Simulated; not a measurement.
# Sb2Fe2F8, r2SCAN with spin-orbit coupling: a self-consistent calculation at fixed positions

Program: an electronic-structure code (development build), plane waves with its own PAW datasets. The cell is a known structure type with other elements put in, then strained and with its atoms displaced. It was generated, and needn't be a real material.

## Input

Lengths are in Å, energies in eV and positions fractional. Keys for the starting density, mixing and convergence are left out.

```yaml
crystal:
  lattice:
    - [0.03022, 5.053329, 0.194072]
    - [5.867231, -2.490377, -0.108997]
    - [1.315256, -0.200833, -5.730919]
  atoms:
    - { symbol: Sb, position: [0.195305, 0.990016, 0.754512] }
    - { symbol: Sb, position: [0.800738, 0.002534, 0.266889] }
    - { symbol: Fe, position: [0.519025, 0.498995, 0.982269] }
    - { symbol: Fe, position: [0.002957, 0.491476, 0.474164] }
    - { symbol: F, position: [0.749336, 0.40902, 0.817838] }
    - { symbol: F, position: [0.382883, 0.618208, 0.684624] }
    - { symbol: F, position: [0.238454, 0.592816, 0.205127] }
    - { symbol: F, position: [0.629752, 0.379715, 0.33289] }
    - { symbol: F, position: [0.176349, 0.21023, 0.998562] }
    - { symbol: F, position: [0.992917, 0.804613, 0.458003] }
    - { symbol: F, position: [0.825663, 0.824898, 0.97162] }
    - { symbol: F, position: [0.010545, 0.220582, 0.491786] }
kpoints:
  mp_grid: { grid: [4, 3, 3], shift: [0.0, 0.5, 0.5] }
magnetization:
  noncollinear: true
  spin_orbit: true
scf:
  occupations: { method: fermi_dirac, width: 0.0227 }
hamiltonian:
  pseudopotentials: { kind: paw_fr }
  xc: r2scan
basis:
  ecutwfc: 500
```

## Result

- Free energy: -28417.5625 eV per cell, -2368.1302 eV per atom (its zero depends on the PAW datasets)
- Energy extrapolated to zero smearing: -28417.5566 eV per cell
- Valence electrons: 118
- k-points at the start of the run: 19
- Spin: spinor wavefunctions, with every site's spin moment under 0.01 μB

Electrons near each atom are the smooth valence density's integral over a sphere (radii in Å: Sb 1.40, Fe 1.40, F 0.96). The spheres may overlap, only waves up to 11 Å⁻¹ are summed, and the values aren't ionic charges.

| Atom | Electrons |
|---|---|
| Sb 1 | 12.85 |
| Sb 2 | 12.96 |
| Fe 3 | 15.83 |
| Fe 4 | 16.45 |
| F 5 | 6.72 |
| F 6 | 6.71 |
| F 7 | 6.72 |
| F 8 | 6.71 |
| F 9 | 6.73 |
| F 10 | 6.80 |
| F 11 | 6.75 |
| F 12 | 6.87 |

Long-wave Fourier components of the smooth valence density, as its integral over the cell times exp(-iG·r), in electrons:

| h k l | d, Å | Re | Im |
|---|---|---|---|
| 0 1 0 | 5.729 | -16.6 | -1.06 |
| 0 0 1 | 5.716 | -1.99 | -1.42 |
| 1 0 0 | 4.665 | 16.9 | 1.59 |
| 0 1 1 | 4.601 | -1.24 | 1.14 |
| 1 -1 0 | 4.567 | 15.9 | 0.46 |
| 1 -1 -1 | 3.880 | 12.7 | -8.06 |
| 1 0 1 | 3.656 | -13.0 | -4.73 |
| 0 1 -1 | 3.653 | 2.47 | -0.09 |
| 1 0 -1 | 3.574 | -40.8 | 6.08 |
| 1 -1 1 | 3.321 | 44.2 | 1.63 |
| 1 1 0 | 3.087 | 18.1 | -1.10 |
| 1 -2 0 | 3.003 | 15.3 | -0.59 |
| 1 -2 -1 | 2.942 | -30.7 | 6.36 |
| 1 1 1 | 2.888 | 34.2 | 1.87 |

A later search on this cell and these settings reached a state 283 meV per atom lower, so the state above isn't the ground state.
